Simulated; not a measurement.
# Ir2Pd4, r2SCAN: a self-consistent calculation at fixed positions

Program: an electronic-structure code (development build), plane waves with its own PAW datasets. The cell is a known structure type with other elements put in, at an estimated volume. It was generated, and needn't be a real material.

## Input

Lengths are in Å, energies in eV and positions fractional. Keys for the starting density, mixing and convergence are left out.

```yaml
crystal:
  lattice:
    - [5.001604, 0.0, 0.0]
    - [0.0, 5.609135, 0.0]
    - [0.0, 0.0, 2.671657]
  atoms:
    - { symbol: Ir, position: [0.0, 0.0, 0.0] }
    - { symbol: Ir, position: [0.5, 0.5, 0.5] }
    - { symbol: Pd, position: [0.1812, 0.359, 0.0] }
    - { symbol: Pd, position: [0.8188, 0.641, 0.0] }
    - { symbol: Pd, position: [0.6812, 0.141, 0.5] }
    - { symbol: Pd, position: [0.3188, 0.859, 0.5] }
kpoints:
  mp_grid: { grid: [4, 3, 7], shift: [0.0, 0.5, 0.5] }
magnetization:
  spin_polarized: false
scf:
  occupations: { method: fermi_dirac }
  lower_state_search: "off"
hamiltonian:
  pseudopotentials: { kind: paw }
  xc: r2scan
basis:
  ecutwfc: 500
```

## Result

- Free energy: -51824.8644 eV per cell, -8637.4774 eV per atom (its zero depends on the PAW datasets)
- Energy extrapolated to zero smearing: -51824.7762 eV per cell
- Valence electrons: 106
- k-points at the start of the run: 24
- Spin: not polarised

Electrons near each atom are the smooth valence density's integral over a sphere (radii in Å: Ir 1.40, Pd 1.40). The spheres may overlap, only waves up to 11 Å⁻¹ are summed, and the values aren't ionic charges.

| Atom | Electrons |
|---|---|
| Ir 1 | 17.70 |
| Ir 2 | 17.70 |
| Pd 3 | 18.52 |
| Pd 4 | 18.52 |
| Pd 5 | 18.52 |
| Pd 6 | 18.52 |

Long-wave Fourier components of the smooth valence density, as its integral over the cell times exp(-iG·r), in electrons:

| h k l | d, Å | Re | Im |
|---|---|---|---|
| 1 1 0 | 3.733 | 9.58 | 0.00 |
| 1 -1 0 | 3.733 | 9.58 | 0.00 |
| 0 2 0 | 2.805 | 9.91 | 0.00 |
| 2 0 0 | 2.501 | -9.40 | 0.00 |
| 1 2 0 | 2.446 | 34.3 | 0.00 |
| 1 -2 0 | 2.446 | -34.3 | 0.00 |
| 0 1 1 | 2.412 | -8.44 | 0.00 |
| 0 1 -1 | 2.412 | -8.44 | 0.00 |
| 1 0 1 | 2.357 | 30.4 | 0.00 |
| 1 0 -1 | 2.357 | 30.4 | 0.00 |
| 2 1 0 | 2.284 | -20.9 | 0.00 |
| 2 -1 0 | 2.284 | 20.9 | 0.00 |
| 1 1 1 | 2.173 | -23.5 | 0.00 |
| 1 1 -1 | 2.173 | -23.5 | 0.00 |

This state isn't known to be the ground state.
